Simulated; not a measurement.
# Na2V2F4O4, PBE: a self-consistent calculation at fixed positions

Program: an electronic-structure code (development build), plane waves with its own PAW datasets. The cell is disordered. It was generated, and needn't be a real material.

## Input

Lengths are in Å, energies in eV and positions fractional. Keys for the starting density, mixing and convergence are left out.

```yaml
crystal:
  lattice:
    - [5.20699, 1.052653, -1.372749]
    - [-0.487451, 5.787466, -0.724905]
    - [0.136112, -0.538083, 5.69289]
  atoms:
    - { symbol: Na, position: [0.216978, 0.293127, 0.717259] }
    - { symbol: Na, position: [0.81217, 0.511559, 0.0643] }
    - { symbol: V, position: [0.500331, 0.85513, 0.443584] }
    - { symbol: V, position: [0.923775, 0.960248, 0.90079] }
    - { symbol: F, position: [0.458381, 0.625953, 0.728912] }
    - { symbol: F, position: [0.340855, 0.058926, 0.10875] }
    - { symbol: F, position: [0.746019, 0.278354, 0.632059] }
    - { symbol: F, position: [0.271149, 0.510839, 0.272723] }
    - { symbol: O, position: [0.117471, 0.716367, 0.560019] }
    - { symbol: O, position: [0.478005, 0.266158, 0.376435] }
    - { symbol: O, position: [0.34348, 0.681787, 0.009735] }
    - { symbol: O, position: [0.832541, 0.536517, 0.51946] }
kpoints:
  mp_grid: { grid: [4, 3, 4], shift: [0.5, 0.5, 0.0] }
magnetization:
  spin_polarized: false
scf:
  occupations: { method: fermi_dirac }
  lower_state_search: "off"
hamiltonian:
  pseudopotentials: { kind: paw }
  xc: pbe
basis:
  ecutwfc: 420
```

## Result

- Free energy: -14278.4609 eV per cell, -1189.8717 eV per atom (its zero depends on the PAW datasets)
- Energy extrapolated to zero smearing: -14278.1832 eV per cell
- Valence electrons: 96
- k-points at the start of the run: 24
- Spin: not polarised

Electrons near each atom are the smooth valence density's integral over a sphere (radii in Å: Na 1.40, V 1.40, F 0.96, O 0.95). The spheres may overlap, only waves up to 11 Å⁻¹ are summed, and the values aren't ionic charges.

| Atom | Electrons |
|---|---|
| Na 1 | 8.22 |
| Na 2 | 8.24 |
| V 3 | 11.44 |
| V 4 | 11.45 |
| F 5 | 6.58 |
| F 6 | 6.60 |
| F 7 | 6.59 |
| F 8 | 6.57 |
| O 9 | 5.28 |
| O 10 | 5.29 |
| O 11 | 5.33 |
| O 12 | 5.31 |

Long-wave Fourier components of the smooth valence density, as its integral over the cell times exp(-iG·r), in electrons:

| h k l | d, Å | Re | Im |
|---|---|---|---|
| 0 1 0 | 5.687 | -8.37 | 7.00 |
| 0 0 1 | 5.444 | -5.91 | 6.57 |
| 1 0 0 | 5.297 | -9.05 | -6.76 |
| 0 1 -1 | 4.372 | 4.16 | -0.66 |
| 1 0 -1 | 4.301 | 17.1 | -12.2 |
| 1 1 0 | 4.070 | 2.14 | -4.00 |
| 1 1 -1 | 3.880 | 7.08 | -13.3 |
| 1 -1 0 | 3.707 | -2.92 | 1.93 |
| 0 1 1 | 3.603 | 8.37 | 2.32 |
| 1 0 1 | 3.436 | 5.74 | 9.53 |
| 1 -1 -1 | 3.108 | 19.8 | -13.0 |
| 1 -1 1 | 3.022 | 4.46 | 7.58 |
| 1 1 1 | 2.865 | 5.94 | 8.73 |
| 0 2 0 | 2.844 | 3.29 | 0.41 |

This state isn't known to be the ground state.
